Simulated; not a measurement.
# Sb2Tm4, PBE: a self-consistent calculation at fixed positions

Program: an electronic-structure code (development build), plane waves with its own PAW datasets. The cell is a known structure type with other elements put in, then strained and with its atoms displaced. It was generated, and needn't be a real material.

## Input

Lengths are in Å, energies in eV and positions fractional. Keys for the starting density, mixing and convergence are left out.

```yaml
crystal:
  lattice:
    - [5.434707, 0.07826, 0.075894]
    - [-2.649578, 4.741718, -0.021151]
    - [0.095278, 0.024348, 6.869446]
  atoms:
    - { symbol: Sb, position: [0.304655, 0.642632, 0.250275] }
    - { symbol: Sb, position: [0.649511, 0.363184, 0.740855] }
    - { symbol: Tm, position: [0.342595, 0.667585, 0.75171] }
    - { symbol: Tm, position: [0.682243, 0.335424, 0.223968] }
    - { symbol: Tm, position: [0.014954, 0.017863, 0.990472] }
    - { symbol: Tm, position: [0.99654, 0.021506, 0.494065] }
kpoints:
  mp_grid: { grid: [4, 4, 3], shift: [0.0, 0.5, 0.5] }
magnetization:
  spin_polarized: false
scf:
  occupations: { method: fermi_dirac }
  lower_state_search: "off"
hamiltonian:
  pseudopotentials: { kind: paw }
  xc: pbe
basis:
  ecutwfc: 420
```

## Result

- Free energy: -64618.9727 eV per cell, -10769.8288 eV per atom (its zero depends on the PAW datasets)
- Energy extrapolated to zero smearing: -64618.3099 eV per cell
- Valence electrons: 122
- k-points at the start of the run: 24
- Spin: not polarised

Electrons near each atom are the smooth valence density's integral over a sphere (radii in Å: Sb 1.40, Tm 1.40). The spheres may overlap, only waves up to 11 Å⁻¹ are summed, and the values aren't ionic charges.

| Atom | Electrons |
|---|---|
| Sb 1 | 13.16 |
| Sb 2 | 13.17 |
| Tm 3 | 20.92 |
| Tm 4 | 20.90 |
| Tm 5 | 20.88 |
| Tm 6 | 20.87 |

Long-wave Fourier components of the smooth valence density, as its integral over the cell times exp(-iG·r), in electrons:

| h k l | d, Å | Re | Im |
|---|---|---|---|
| 0 0 1 | 6.867 | 2.84 | 0.73 |
| 1 0 0 | 4.781 | 8.86 | -1.55 |
| 0 1 0 | 4.779 | 3.59 | -4.32 |
| 1 -1 0 | 4.666 | 9.55 | 3.26 |
| 1 0 1 | 3.976 | 11.4 | -5.01 |
| 0 1 1 | 3.935 | -15.4 | -1.21 |
| 0 1 -1 | 3.911 | 13.1 | -1.76 |
| 1 -1 1 | 3.897 | -12.2 | 1.53 |
| 1 0 -1 | 3.874 | -13.4 | 4.83 |
| 1 -1 -1 | 3.823 | 9.35 | -9.67 |
| 0 0 2 | 3.434 | -19.2 | -2.91 |
| 1 0 2 | 2.826 | 58.1 | 5.02 |
| 0 1 2 | 2.797 | 50.5 | 1.07 |
| 1 -1 2 | 2.793 | 45.7 | 7.62 |

This state isn't known to be the ground state.
